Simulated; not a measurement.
# Se6Zr2S, PBE: a self-consistent calculation at fixed positions

Program: an electronic-structure code (development build), plane waves with its own PAW datasets. The cell is a crystal's, with a point defect. It was generated, and needn't be a real material.

## Input

Lengths are in Å, energies in eV and positions fractional. Keys for the starting density, mixing and convergence are left out.

```yaml
crystal:
  lattice:
    - [5.699261, -0.012665, -0.077408]
    - [-0.008775, 3.929994, 0.044271]
    - [-1.428895, 0.113456, 9.832705]
  atoms:
    - { symbol: Se, position: [0.737703, 0.323463, 0.540158] }
    - { symbol: Se, position: [0.243129, 0.775112, 0.471054] }
    - { symbol: Zr, position: [0.271886, 0.255236, 0.678774] }
    - { symbol: Zr, position: [0.720159, 0.713114, 0.360697] }
    - { symbol: Se, position: [0.485249, 0.284798, 0.161763] }
    - { symbol: Se, position: [0.584808, 0.70685, 0.834681] }
    - { symbol: Se, position: [0.891194, 0.380596, 0.162328] }
    - { symbol: Se, position: [0.080373, 0.768781, 0.845234] }
    - { symbol: S, position: [0.938399, 0.257339, 0.903016] }
kpoints:
  mp_grid: { grid: [3, 5, 2], shift: [0.0, 0.0, 0.0] }
magnetization:
  spin_polarized: false
scf:
  occupations: { method: fermi_dirac, width: 0.1225 }
  lower_state_search: "off"
hamiltonian:
  pseudopotentials: { kind: paw }
  xc: pbe
basis:
  ecutwfc: 420
```

## Result

- Free energy: -42087.9703 eV per cell, -4676.4411 eV per atom (its zero depends on the PAW datasets)
- Energy extrapolated to zero smearing: -42087.9120 eV per cell
- Valence electrons: 126
- k-points at the start of the run: 16
- Spin: not polarised

Electrons near each atom are the smooth valence density's integral over a sphere (radii in Å: Se 1.40, Zr 1.40, S 1.32). The spheres may overlap, only waves up to 11 Å⁻¹ are summed, and the values aren't ionic charges.

| Atom | Electrons |
|---|---|
| Se 1 | 15.18 |
| Se 2 | 14.98 |
| Zr 3 | 9.76 |
| Zr 4 | 10.02 |
| Se 5 | 14.96 |
| Se 6 | 14.90 |
| Se 7 | 15.01 |
| Se 8 | 15.24 |
| S 9 | 5.43 |

Long-wave Fourier components of the smooth valence density, as its integral over the cell times exp(-iG·r), in electrons:

| h k l | d, Å | Re | Im |
|---|---|---|---|
| 0 0 1 | 9.810 | -4.76 | 5.43 |
| 1 0 0 | 5.629 | -2.26 | 9.66 |
| 1 0 -1 | 5.252 | -9.27 | -0.91 |
| 0 0 2 | 4.905 | -4.58 | 4.36 |
| 1 0 1 | 4.581 | 16.9 | 7.47 |
| 1 0 -2 | 4.025 | 2.06 | -7.51 |
| 0 1 0 | 3.929 | -19.6 | 1.15 |
| 0 1 1 | 3.676 | -21.0 | 4.24 |
| 0 1 -1 | 3.620 | 16.2 | -10.6 |
| 1 0 2 | 3.440 | 6.57 | 4.65 |
| 0 0 3 | 3.270 | -52.4 | 0.95 |
| 1 -1 0 | 3.223 | -13.5 | -19.1 |
| 1 1 0 | 3.220 | 14.5 | -11.7 |
| 1 -1 -1 | 3.166 | 17.1 | -6.42 |

This state isn't known to be the ground state.
